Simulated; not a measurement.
# Ti2Os2, a composed functional: a self-consistent calculation at fixed positions

Program: an electronic-structure code (development build), plane waves with its own PAW datasets. The cell is strained, with displaced atoms. It was generated, and needn't be a real material.

## Input

Lengths are in Å, energies in eV and positions fractional. Keys for the starting density, mixing and convergence are left out.

```yaml
crystal:
  lattice:
    - [3.001105, 7.1e-05, -3.000825]
    - [3.5e-05, 3.000642, -3.6e-05]
    - [3.000861, 0.0, 3.00058]
  atoms:
    - { symbol: Ti, position: [0.998744, 0.535055, 0.523429] }
    - { symbol: Ti, position: [0.520726, 0.459183, 0.987778] }
    - { symbol: Os, position: [0.030217, 0.948926, 0.002601] }
    - { symbol: Os, position: [0.474785, 0.908444, 0.448503] }
kpoints:
  mp_grid: { grid: [3, 4, 3], shift: [0, 0, 0] }
magnetization:
  spin_polarized: false
scf:
  occupations: { method: fermi_dirac, width: 0.0147 }
hamiltonian:
  pseudopotentials: { kind: paw }
  xc:
    exchange: pbe
    correlation: pbe
    exx: { coeff: 0.282, omega: 0.208 }
basis:
  ecutwfc: 420
```

## Result

The hybrid ran on the mesh above. Its free energy and density were then corrected to a 4×6×4 mesh, by adding the change that a PBE run showed between the two meshes.

- Free energy: -27771.9791 eV per cell, -6942.9948 eV per atom (its zero depends on the PAW datasets)
- Valence electrons: 56
- k-points at the start of the run: 19
- Spin: not polarised

Electrons near each atom are the smooth valence density's integral over a sphere (radii in Å: Ti 1.40, Os 1.40). The spheres may overlap, only waves up to 11 Å⁻¹ are summed, and the values aren't ionic charges.

| Atom | Electrons |
|---|---|
| Ti 1 | 11.74 |
| Ti 2 | 11.63 |
| Os 3 | 15.32 |
| Os 4 | 15.37 |

Long-wave Fourier components of the smooth valence density, as its integral over the cell times exp(-iG·r), in electrons:

| h k l | d, Å | Re | Im |
|---|---|---|---|
| 1 0 0 | 4.244 | 0.01 | -2.91 |
| 0 0 1 | 4.244 | 0.69 | -1.97 |
| 1 0 1 | 3.001 | 2.54 | 3.83 |
| 1 0 -1 | 3.001 | 3.68 | -2.75 |
| 0 1 0 | 3.001 | 2.11 | 7.68 |
| 1 1 0 | 2.450 | 1.86 | -1.76 |
| 1 -1 0 | 2.450 | -0.60 | -4.22 |
| 0 1 -1 | 2.450 | -0.07 | -1.00 |
| 0 1 1 | 2.450 | 2.31 | -7.56 |
| 2 0 0 | 2.122 | 20.6 | -1.57 |
| 1 1 1 | 2.122 | 18.0 | 4.77 |
| 1 -1 1 | 2.122 | 20.4 | -4.48 |
| 0 0 2 | 2.122 | 20.0 | 2.53 |
| 1 1 -1 | 2.122 | 20.9 | 3.00 |

This state isn't known to be the ground state.
